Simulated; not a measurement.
# TeClCu3S3I, PBE +U: a self-consistent calculation at fixed positions

Program: an electronic-structure code (development build), plane waves with its own PAW datasets. The cell is a crystal's, with a point defect. It was generated, and needn't be a real material.

## Input

Lengths are in Å, energies in eV and positions fractional. Keys for the starting density, mixing and convergence are left out.

```yaml
crystal:
  lattice:
    - [3.982823, 2.281895, 3.769647]
    - [-3.91636, 2.265985, 3.708852]
    - [0.019453, -4.643621, 3.797921]
  atoms:
    - { symbol: Te, position: [0.252002, 0.256177, 0.251328] }
    - { symbol: Cl, position: [0.562282, 0.593094, 0.567622] }
    - { symbol: Cu, position: [0.783566, 0.205252, 0.790083], spin: 1.0 }
    - { symbol: Cu, position: [0.759143, 0.786544, 0.199827], spin: 1.0 }
    - { symbol: Cu, position: [0.18568, 0.809824, 0.745371], spin: 1.0 }
    - { symbol: S, position: [0.972004, 0.470916, 0.952718] }
    - { symbol: S, position: [0.99504, 0.964626, 0.449179] }
    - { symbol: S, position: [0.441733, 0.964245, 0.977079] }
    - { symbol: I, position: [0.23983, 0.727091, 0.200597] }
kpoints:
  mp_grid: { grid: [3, 3, 3], shift: [0.0, 0.0, 0.0] }
magnetization:
  spin_polarized: true
scf:
  occupations: { method: tetrahedron }
  lower_state_search: "off"
hamiltonian:
  pseudopotentials: { kind: paw }
  xc: pbe
  hubbard:
    projectors: all-electron-ortho-atomic
    sites: [{ species: Cu, l: d, u_eff: 4.07 }]
total_charge: 2
basis:
  ecutwfc: 420
```

## Result

- Free energy: -38162.4747 eV per cell, -4240.2750 eV per atom (its zero depends on the PAW datasets)
- Valence electrons: 113
- k-points at the start of the run: 14
- Spin: collinear, with every site's spin moment under 0.01 μB

Electrons near each atom are the smooth valence density's integral over a sphere (radii in Å: Te 1.40, Cl 1.28, Cu 1.40, S 1.32, I 1.40). The spheres may overlap, only waves up to 11 Å⁻¹ are summed, and the values aren't ionic charges.

| Atom | Electrons |
|---|---|
| Te 1 | 13.87 |
| Cl 2 | 6.05 |
| Cu 3 | 18.05 |
| Cu 4 | 18.16 |
| Cu 5 | 18.34 |
| S 6 | 5.04 |
| S 7 | 5.30 |
| S 8 | 5.43 |
| I 9 | 15.26 |

Long-wave Fourier components of the smooth valence density, as its integral over the cell times exp(-iG·r), in electrons:

| h k l | d, Å | Re | Im |
|---|---|---|---|
| 0 0 1 | 5.941 | 13.0 | -6.25 |
| 1 0 0 | 5.880 | 11.9 | -7.65 |
| 0 1 0 | 5.796 | 12.2 | 21.7 |
| 1 0 1 | 4.399 | -7.58 | 8.92 |
| 0 1 1 | 4.348 | 16.4 | 6.91 |
| 1 1 0 | 4.334 | 17.4 | 2.68 |
| 1 0 -1 | 3.990 | 10.5 | -2.46 |
| 0 1 -1 | 3.975 | -12.5 | -4.15 |
| 1 -1 0 | 3.949 | -9.56 | 0.03 |
| 1 1 1 | 3.758 | -0.97 | 46.0 |
| 1 -1 1 | 3.296 | -6.98 | -35.5 |
| 1 1 -1 | 3.291 | -15.0 | -40.3 |
| 1 -1 -1 | 3.282 | -20.4 | 40.7 |
| 0 0 2 | 2.970 | -47.4 | -7.10 |

This state isn't known to be the ground state.
